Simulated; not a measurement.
# Mo8Te16, r2SCAN: a self-consistent calculation at fixed positions

Program: an electronic-structure code (development build), plane waves with its own PAW datasets. The cell is a crystal's, with a point defect. It was generated, and needn't be a real material.

## Input

Lengths are in Å, energies in eV and positions fractional. Keys for the starting density, mixing and convergence are left out.

```yaml
crystal:
  lattice:
    - [5.131568, 3.019951, 0.001967]
    - [-3.425567, 6.047734, -0.011974]
    - [0.015781, -0.018321, 13.753311]
  atoms:
    - { symbol: Mo, position: [0.163712, 0.259914, 0.247187] }
    - { symbol: Mo, position: [0.162071, 0.7606, 0.248805] }
    - { symbol: Mo, position: [0.671456, 0.993986, 0.246977] }
    - { symbol: Mo, position: [0.673179, 0.502814, 0.248052] }
    - { symbol: Te, position: [0.334718, 0.493088, 0.748883] }
    - { symbol: Mo, position: [0.332979, 0.993775, 0.750816] }
    - { symbol: Mo, position: [0.829411, 0.245105, 0.747524] }
    - { symbol: Mo, position: [0.848648, 0.752225, 0.75128] }
    - { symbol: Te, position: [0.163244, 0.25156, 0.623666] }
    - { symbol: Te, position: [0.163939, 0.754332, 0.628032] }
    - { symbol: Te, position: [0.671424, 0.999242, 0.625316] }
    - { symbol: Te, position: [0.671823, 0.491171, 0.626118] }
    - { symbol: Te, position: [0.340153, 0.499696, 0.124815] }
    - { symbol: Te, position: [0.346832, 0.998622, 0.120457] }
    - { symbol: Te, position: [0.81989, 0.250291, 0.127255] }
    - { symbol: Te, position: [0.835132, 0.754988, 0.124658] }
    - { symbol: Te, position: [0.18205, 0.25794, 0.874278] }
    - { symbol: Mo, position: [0.165969, 0.741699, 0.874412] }
    - { symbol: Te, position: [0.665843, 0.997805, 0.87452] }
    - { symbol: Te, position: [0.676605, 0.511342, 0.875218] }
    - { symbol: Te, position: [0.32738, 0.494617, 0.374113] }
    - { symbol: Te, position: [0.328779, 0.989445, 0.379874] }
    - { symbol: Te, position: [0.826187, 0.257428, 0.372292] }
    - { symbol: Te, position: [0.84797, 0.752387, 0.373224] }
kpoints:
  mp_grid: { grid: [3, 3, 2], shift: [0.0, 0.5, 0.5] }
magnetization:
  spin_polarized: false
scf:
  occupations: { method: fermi_dirac }
  lower_state_search: "off"
hamiltonian:
  pseudopotentials: { kind: paw }
  xc: r2scan
basis:
  ecutwfc: 500
```

## Result

- Free energy: -151652.0138 eV per cell, -6318.8339 eV per atom (its zero depends on the PAW datasets)
- Energy extrapolated to zero smearing: -151651.8918 eV per cell
- Valence electrons: 368
- k-points at the start of the run: 9
- Spin: not polarised

Electrons near each atom are the smooth valence density's integral over a sphere (radii in Å: Mo 1.40, Te 1.40). The spheres may overlap, only waves up to 11 Å⁻¹ are summed, and the values aren't ionic charges.

| Atom | Electrons |
|---|---|
| Mo 1 | 12.85 |
| Mo 2 | 12.94 |
| Mo 3 | 12.95 |
| Mo 4 | 12.97 |
| Te 5 | 14.61 |
| Mo 6 | 12.94 |
| Mo 7 | 12.96 |
| Mo 8 | 13.02 |
| Te 9 | 14.36 |
| Te 10 | 14.44 |
| Te 11 | 14.35 |
| Te 12 | 14.38 |
| Te 13 | 14.35 |
| Te 14 | 14.31 |
| Te 15 | 14.40 |
| Te 16 | 14.40 |
| Te 17 | 14.37 |
| Mo 18 | 12.59 |
| Te 19 | 14.33 |
| Te 20 | 14.34 |
| Te 21 | 14.32 |
| Te 22 | 14.26 |
| Te 23 | 14.34 |
| Te 24 | 14.38 |

Long-wave Fourier components of the smooth valence density, as its integral over the cell times exp(-iG·r), in electrons:

| h k l | d, Å | Re | Im |
|---|---|---|---|
| 0 0 1 | 13.753 | -0.45 | 1.06 |
| 0 1 0 | 6.949 | -2.26 | -0.29 |
| 0 0 2 | 6.877 | -101 | -3.55 |
| 0 1 -1 | 6.211 | -2.06 | 1.48 |
| 0 1 1 | 6.194 | 1.23 | -1.07 |
| 1 0 0 | 5.953 | -0.21 | 1.44 |
| 1 0 1 | 5.465 | -1.95 | 1.03 |
| 1 0 -1 | 5.462 | -6.69 | 3.48 |
| 0 1 -2 | 4.897 | 3.76 | 1.37 |
| 0 1 2 | 4.880 | 1.78 | -2.75 |
| 0 0 3 | 4.584 | 0.40 | -4.13 |
| 1 1 0 | 4.559 | -1.19 | 5.64 |
| 1 0 2 | 4.503 | -0.73 | 0.44 |
| 1 0 -2 | 4.499 | -3.60 | -1.46 |

This state isn't known to be the ground state.
